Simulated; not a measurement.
# Na2Cu2As2, r2SCAN: a self-consistent calculation at fixed positions

Program: an electronic-structure code (development build), plane waves with its own PAW datasets. The cell is a known structure type with other elements put in, at an estimated volume. It was generated, and needn't be a real material.

## Input

Lengths are in Å, energies in eV and positions fractional. Keys for the starting density, mixing and convergence are left out.

```yaml
crystal:
  lattice:
    - [3.936504, 0.0, 0.0]
    - [-1.968252, 3.409116, 0.0]
    - [0.0, 0.0, 9.220901]
  atoms:
    - { symbol: Na, position: [0.0, 0.0, 0.0] }
    - { symbol: Na, position: [0.0, 0.0, 0.5] }
    - { symbol: Cu, position: [0.3333, 0.6667, 0.75] }
    - { symbol: Cu, position: [0.6666, 0.3333, 0.25] }
    - { symbol: As, position: [0.3333, 0.6667, 0.25] }
    - { symbol: As, position: [0.6666, 0.3333, 0.75] }
kpoints:
  mp_grid: { grid: [5, 5, 2], shift: [0.0, 0.0, 0.5] }
magnetization:
  spin_polarized: false
scf:
  occupations: { method: cold, width: 0.0156 }
  lower_state_search: "off"
hamiltonian:
  pseudopotentials: { kind: paw }
  xc: r2scan
basis:
  ecutwfc: 500
```

## Result

- Free energy: -25970.5658 eV per cell, -4328.4276 eV per atom (its zero depends on the PAW datasets)
- Energy extrapolated to zero smearing: -25970.5654 eV per cell
- Valence electrons: 86
- k-points at the start of the run: 9
- Spin: not polarised

Electrons near each atom are the smooth valence density's integral over a sphere (radii in Å: Na 1.40, Cu 1.40, As 1.40). The spheres may overlap, only waves up to 11 Å⁻¹ are summed, and the values aren't ionic charges.

| Atom | Electrons |
|---|---|
| Na 1 | 8.23 |
| Na 2 | 8.23 |
| Cu 3 | 18.82 |
| Cu 4 | 18.82 |
| As 5 | 14.24 |
| As 6 | 14.24 |

Long-wave Fourier components of the smooth valence density, as its integral over the cell times exp(-iG·r), in electrons:

| h k l | d, Å | Re | Im |
|---|---|---|---|
| 0 0 2 | 4.611 | -43.3 | 0.00 |
| 0 1 0 | 3.409 | -12.2 | 0.00 |
| 1 0 0 | 3.409 | -12.3 | -0.01 |
| 1 -1 0 | 3.409 | -12.3 | -0.01 |
| 0 1 1 | 3.198 | -7.74 | 0.00 |
| 0 1 -1 | 3.198 | 7.74 | 0.00 |
| 1 0 1 | 3.198 | 7.74 | 0.00 |
| 1 0 -1 | 3.198 | -7.74 | 0.00 |
| 1 -1 1 | 3.198 | -7.74 | 0.00 |
| 1 -1 -1 | 3.198 | 7.74 | 0.00 |
| 0 1 2 | 2.741 | 36.1 | 0.00 |
| 0 1 -2 | 2.741 | 36.1 | 0.00 |
| 1 0 2 | 2.741 | 36.1 | 0.01 |
| 1 0 -2 | 2.741 | 36.1 | 0.01 |

This state isn't known to be the ground state.
